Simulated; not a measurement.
# Na2N4P2, r2SCAN: a self-consistent calculation at fixed positions

Program: an electronic-structure code (development build), plane waves with its own PAW datasets. The cell matches entry 1537232 of the Crystallography Open Database, at 1.020 times its volume per atom.

## Input

Lengths are in Å, energies in eV and positions fractional. Keys for the starting density, mixing and convergence are left out.

```yaml
crystal:
  lattice:
    - [-2.502902, 2.502902, 3.511644]
    - [2.502902, -2.502902, 3.511644]
    - [2.502902, 2.502902, -3.511644]
  atoms:
    - { symbol: Na, position: [0.5, 0.5, 0.0] }
    - { symbol: Na, position: [0.25, 0.75, 0.5] }
    - { symbol: "N", position: [0.375, 0.2489, 0.3739] }
    - { symbol: "N", position: [0.7511, 0.125, 0.1261] }
    - { symbol: "N", position: [0.875, 0.0011, 0.6261] }
    - { symbol: "N", position: [0.9989, 0.625, 0.8739] }
    - { symbol: P, position: [0.0, 0.0, 0.0] }
    - { symbol: P, position: [0.75, 0.25, 0.5] }
kpoints:
  mp_grid: { grid: [5, 5, 5], shift: [0.5, 0.5, 0.5] }
magnetization:
  spin_polarized: false
scf:
  occupations: { method: fermi_dirac }
  lower_state_search: "off"
hamiltonian:
  pseudopotentials: { kind: paw }
  xc: r2scan
total_charge: -1
basis:
  ecutwfc: 500
```

## Result

- Free energy: -6028.8086 eV per cell, -753.6011 eV per atom (its zero depends on the PAW datasets)
- Energy extrapolated to zero smearing: -6028.7684 eV per cell
- Valence electrons: 49
- k-points at the start of the run: 18
- Spin: not polarised

Electrons near each atom are the smooth valence density's integral over a sphere (radii in Å: Na 1.40, N 1.02, P 1.39). The spheres may overlap, only waves up to 11 Å⁻¹ are summed, and the values aren't ionic charges.

| Atom | Electrons |
|---|---|
| Na 1 | 8.53 |
| Na 2 | 8.53 |
| N 3 | 5.39 |
| N 4 | 5.39 |
| N 5 | 5.39 |
| N 6 | 5.39 |
| P 7 | 7.73 |
| P 8 | 7.73 |

Long-wave Fourier components of the smooth valence density, as its integral over the cell times exp(-iG·r), in electrons:

| h k l | d, Å | Re | Im |
|---|---|---|---|
| 0 1 0 | 4.076 | -0.56 | 0.56 |
| 0 1 -1 | 4.076 | -0.56 | -0.56 |
| 1 0 0 | 4.076 | -0.56 | -0.56 |
| 1 0 -1 | 4.076 | -0.56 | 0.56 |
| 1 -1 1 | 2.503 | 8.21 | 0.00 |
| 1 -1 -1 | 2.503 | 8.21 | 0.00 |
| 0 2 -1 | 2.493 | 14.1 | -8.39 |
| 1 1 0 | 2.493 | 14.1 | 8.39 |
| 1 1 -2 | 2.493 | 14.1 | 8.39 |
| 2 0 -1 | 2.493 | 14.1 | -8.39 |
| 0 1 1 | 2.133 | -10.9 | -4.07 |
| 0 1 -2 | 2.133 | -4.07 | 10.9 |
| 1 0 1 | 2.133 | -4.07 | 10.9 |
| 1 0 -2 | 2.133 | -10.9 | -4.07 |

This state isn't known to be the ground state.
